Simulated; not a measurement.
# Sr3Zr2S7, r2SCAN: a self-consistent calculation at fixed positions

Program: an electronic-structure code (development build), plane waves with its own PAW datasets. The cell is a known structure type with other elements put in, then strained and with its atoms displaced. It was generated, and needn't be a real material.

## Input

Lengths are in Å, energies in eV and positions fractional. Keys for the starting density, mixing and convergence are left out.

```yaml
crystal:
  lattice:
    - [0.011365, 4.889658, 0.0413]
    - [4.849619, 0.011365, 0.057419]
    - [2.284013, 2.345153, -12.419588]
  atoms:
    - { symbol: Sr, position: [0.996586, 0.969264, 0.006642] }
    - { symbol: Sr, position: [0.180816, 0.150739, 0.646218] }
    - { symbol: Sr, position: [0.831198, 0.787857, 0.356706] }
    - { symbol: Zr, position: [0.402557, 0.430612, 0.196176] }
    - { symbol: Zr, position: [0.580242, 0.560448, 0.814449] }
    - { symbol: S, position: [0.913195, 0.390569, 0.194898] }
    - { symbol: S, position: [0.410885, 0.914435, 0.173204] }
    - { symbol: S, position: [0.090987, 0.629044, 0.814848] }
    - { symbol: S, position: [0.610834, 0.084353, 0.806947] }
    - { symbol: S, position: [0.322898, 0.274902, 0.403181] }
    - { symbol: S, position: [0.660162, 0.666531, 0.620083] }
    - { symbol: S, position: [0.491427, 0.490249, 0.015534] }
kpoints:
  mp_grid: { grid: [4, 4, 2], shift: [0.5, 0.5, 0.5] }
magnetization:
  spin_polarized: false
scf:
  occupations: { method: fermi_dirac, width: 0.0612 }
  lower_state_search: "off"
hamiltonian:
  pseudopotentials: { kind: paw }
  xc: r2scan
basis:
  ecutwfc: 500
```

## Result

- Free energy: -25419.3080 eV per cell, -2118.2757 eV per atom (its zero depends on the PAW datasets)
- Energy extrapolated to zero smearing: -25419.3080 eV per cell
- Valence electrons: 96
- k-points at the start of the run: 16
- Spin: not polarised

Electrons near each atom are the smooth valence density's integral over a sphere (radii in Å: Sr 1.40, Zr 1.40, S 1.32). The spheres may overlap, only waves up to 11 Å⁻¹ are summed, and the values aren't ionic charges.

| Atom | Electrons |
|---|---|
| Sr 1 | 7.91 |
| Sr 2 | 7.93 |
| Sr 3 | 7.91 |
| Zr 4 | 10.38 |
| Zr 5 | 10.26 |
| S 6 | 5.57 |
| S 7 | 5.58 |
| S 8 | 5.55 |
| S 9 | 5.58 |
| S 10 | 5.31 |
| S 11 | 5.37 |
| S 12 | 5.63 |

Long-wave Fourier components of the smooth valence density, as its integral over the cell times exp(-iG·r), in electrons:

| h k l | d, Å | Re | Im |
|---|---|---|---|
| 0 0 1 | 12.465 | 11.8 | -0.29 |
| 0 0 2 | 6.232 | -17.4 | -1.32 |
| 1 0 0 | 4.813 | -10.2 | -1.01 |
| 1 0 1 | 4.782 | -7.74 | -0.74 |
| 0 1 0 | 4.780 | -9.84 | 1.55 |
| 0 1 1 | 4.739 | -7.34 | 3.39 |
| 1 0 -1 | 4.245 | 0.64 | 1.13 |
| 0 1 -1 | 4.231 | -0.56 | 0.16 |
| 1 0 2 | 4.183 | -0.90 | 0.47 |
| 0 0 3 | 4.155 | -3.78 | -2.43 |
| 0 1 2 | 4.146 | 2.52 | -1.14 |
| 1 0 -2 | 3.521 | 17.0 | -1.70 |
| 0 1 -2 | 3.518 | 16.9 | 2.15 |
| 1 0 3 | 3.462 | 16.8 | 1.69 |

This state isn't known to be the ground state.
